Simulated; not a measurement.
# MoI6O2, a composed functional: a self-consistent calculation at fixed positions

Program: an electronic-structure code (development build), plane waves with its own PAW datasets. The cell is a known structure type with other elements put in, then strained and with its atoms displaced. It was generated, and needn't be a real material.

## Input

Lengths are in Å, energies in eV and positions fractional. Keys for the starting density, mixing and convergence are left out.

```yaml
crystal:
  lattice:
    - [-0.015762, 5.300836, 5.307825]
    - [5.283974, 0.010548, 5.281514]
    - [5.326109, 5.316661, -0.031587]
  atoms:
    - { symbol: Mo, position: [0.972642, 0.002888, 0.023774] }
    - { symbol: I, position: [0.763615, 0.268761, 0.223364] }
    - { symbol: I, position: [0.202249, 0.807881, 0.226309] }
    - { symbol: I, position: [0.236959, 0.750244, 0.729725] }
    - { symbol: I, position: [0.755197, 0.244431, 0.760247] }
    - { symbol: I, position: [0.233962, 0.223526, 0.75874] }
    - { symbol: I, position: [0.73937, 0.764681, 0.1948] }
    - { symbol: O, position: [0.195226, 0.286518, 0.232529] }
    - { symbol: O, position: [0.676324, 0.771197, 0.8328] }
kpoints:
  mp_grid: { grid: [3, 3, 3], shift: [0.0, 0.5, 0.0] }
magnetization:
  spin_polarized: false
scf:
  occupations: { method: fermi_dirac, width: 0.0471 }
  lower_state_search: "off"
hamiltonian:
  pseudopotentials: { kind: paw }
  xc:
    exchange: { pbe: { weight: 1.0, kappa: 1.246, mu: 0.1378 } }
    correlation: pbesol
basis:
  ecutwfc: 420
```

## Result

- Free energy: -50715.9918 eV per cell, -5635.1102 eV per atom (its zero depends on the PAW datasets)
- Energy extrapolated to zero smearing: -50715.9091 eV per cell
- Valence electrons: 128
- k-points at the start of the run: 14
- Spin: not polarised

Electrons near each atom are the smooth valence density's integral over a sphere (radii in Å: Mo 1.40, I 1.40, O 0.95). The spheres may overlap, only waves up to 11 Å⁻¹ are summed, and the values aren't ionic charges.

| Atom | Electrons |
|---|---|
| Mo 1 | 13.12 |
| I 2 | 15.09 |
| I 3 | 15.21 |
| I 4 | 14.97 |
| I 5 | 15.06 |
| I 6 | 15.06 |
| I 7 | 15.03 |
| O 8 | 5.16 |
| O 9 | 5.17 |

Long-wave Fourier components of the smooth valence density, as its integral over the cell times exp(-iG·r), in electrons:

| h k l | d, Å | Re | Im |
|---|---|---|---|
| 0 0 1 | 6.165 | 24.7 | -1.25 |
| 1 0 0 | 6.140 | 18.9 | 2.39 |
| 1 1 1 | 6.116 | 6.64 | -0.58 |
| 0 1 0 | 6.100 | 19.1 | -0.89 |
| 0 1 1 | 5.313 | 28.2 | 1.35 |
| 1 1 0 | 5.310 | 28.4 | -6.60 |
| 1 0 1 | 5.303 | 28.6 | 3.71 |
| 1 0 -1 | 3.776 | -6.57 | 15.4 |
| 1 1 2 | 3.763 | -7.58 | -0.60 |
| 0 1 -1 | 3.754 | -2.77 | 3.67 |
| 2 1 1 | 3.751 | -3.76 | -3.88 |
| 1 -1 0 | 3.744 | -3.94 | 0.50 |
| 1 2 1 | 3.736 | -3.73 | -13.0 |
| 0 1 2 | 3.217 | 9.80 | 2.03 |

This state isn't known to be the ground state.
